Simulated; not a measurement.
# TaAl3Dy4Au4, PBE: a self-consistent calculation at fixed positions

Program: an electronic-structure code (development build), plane waves with its own PAW datasets. The cell is a stack of two films. It was generated, and needn't be a real material.

## Input

Lengths are in Å, energies in eV and positions fractional. Keys for the starting density, mixing and convergence are left out.

```yaml
crystal:
  lattice:
    - [3.634782, 0.024727, -0.019728]
    - [0.024727, 3.660579, -0.001701]
    - [-0.09608, -0.008286, 17.75548]
  atoms:
    - { symbol: Ta, position: [0.610917, 0.699206, 0.184775] }
    - { symbol: Al, position: [0.087992, 0.192405, 0.192599] }
    - { symbol: Al, position: [0.566762, 0.18271, 0.067374] }
    - { symbol: Al, position: [0.10708, 0.673433, 0.060437] }
    - { symbol: Dy, position: [0.748214, 0.800407, 0.399725] }
    - { symbol: Dy, position: [0.746934, 0.789798, 0.576545] }
    - { symbol: Dy, position: [0.753802, 0.815573, 0.752933] }
    - { symbol: Dy, position: [0.724279, 0.790714, 0.945831] }
    - { symbol: Au, position: [0.250814, 0.369131, 0.309982] }
    - { symbol: Au, position: [0.228347, 0.302851, 0.48944] }
    - { symbol: Au, position: [0.256685, 0.361571, 0.681194] }
    - { symbol: Au, position: [0.229982, 0.339261, 0.856072] }
kpoints:
  mp_grid: { grid: [5, 5, 1], shift: [0.0, 0.5, 0.5] }
magnetization:
  spin_polarized: false
scf:
  occupations: { method: fermi_dirac }
  lower_state_search: "off"
hamiltonian:
  pseudopotentials: { kind: paw }
  xc: pbe
basis:
  ecutwfc: 420
```

## Result

- Free energy: -106552.6222 eV per cell, -8879.3852 eV per atom (its zero depends on the PAW datasets)
- Energy extrapolated to zero smearing: -106551.1180 eV per cell
- Valence electrons: 178
- k-points at the start of the run: 13
- Spin: not polarised

Electrons near each atom are the smooth valence density's integral over a sphere (radii in Å: Ta 1.40, Al 1.40, Dy 1.40, Au 1.40). The spheres may overlap, only waves up to 11 Å⁻¹ are summed, and the values aren't ionic charges.

| Atom | Electrons |
|---|---|
| Ta 1 | 11.35 |
| Al 2 | 2.90 |
| Al 3 | 2.53 |
| Al 4 | 2.54 |
| Dy 5 | 18.00 |
| Dy 6 | 18.01 |
| Dy 7 | 18.06 |
| Dy 8 | 18.15 |
| Au 9 | 18.03 |
| Au 10 | 17.98 |
| Au 11 | 18.01 |
| Au 12 | 17.92 |

Long-wave Fourier components of the smooth valence density, as its integral over the cell times exp(-iG·r), in electrons:

| h k l | d, Å | Re | Im |
|---|---|---|---|
| 0 0 1 | 17.755 | -24.9 | 20.2 |
| 0 0 2 | 8.877 | -5.36 | 19.3 |
| 0 0 3 | 5.918 | 0.54 | 5.16 |
| 0 0 4 | 4.439 | -0.02 | 13.5 |
| 0 1 0 | 3.660 | -14.6 | 16.5 |
| 1 0 0 | 3.634 | -4.89 | 7.41 |
| 0 1 -1 | 3.586 | 4.61 | 3.27 |
| 0 1 1 | 3.584 | 1.11 | 9.49 |
| 1 0 -1 | 3.568 | -0.88 | 1.51 |
| 1 0 1 | 3.553 | -8.14 | 11.8 |
| 0 0 5 | 3.551 | -7.73 | 19.1 |
| 0 1 -2 | 3.385 | 5.50 | 10.7 |
| 0 1 2 | 3.383 | 16.6 | 7.19 |
| 1 0 -2 | 3.376 | -2.65 | 9.14 |

This state isn't known to be the ground state.
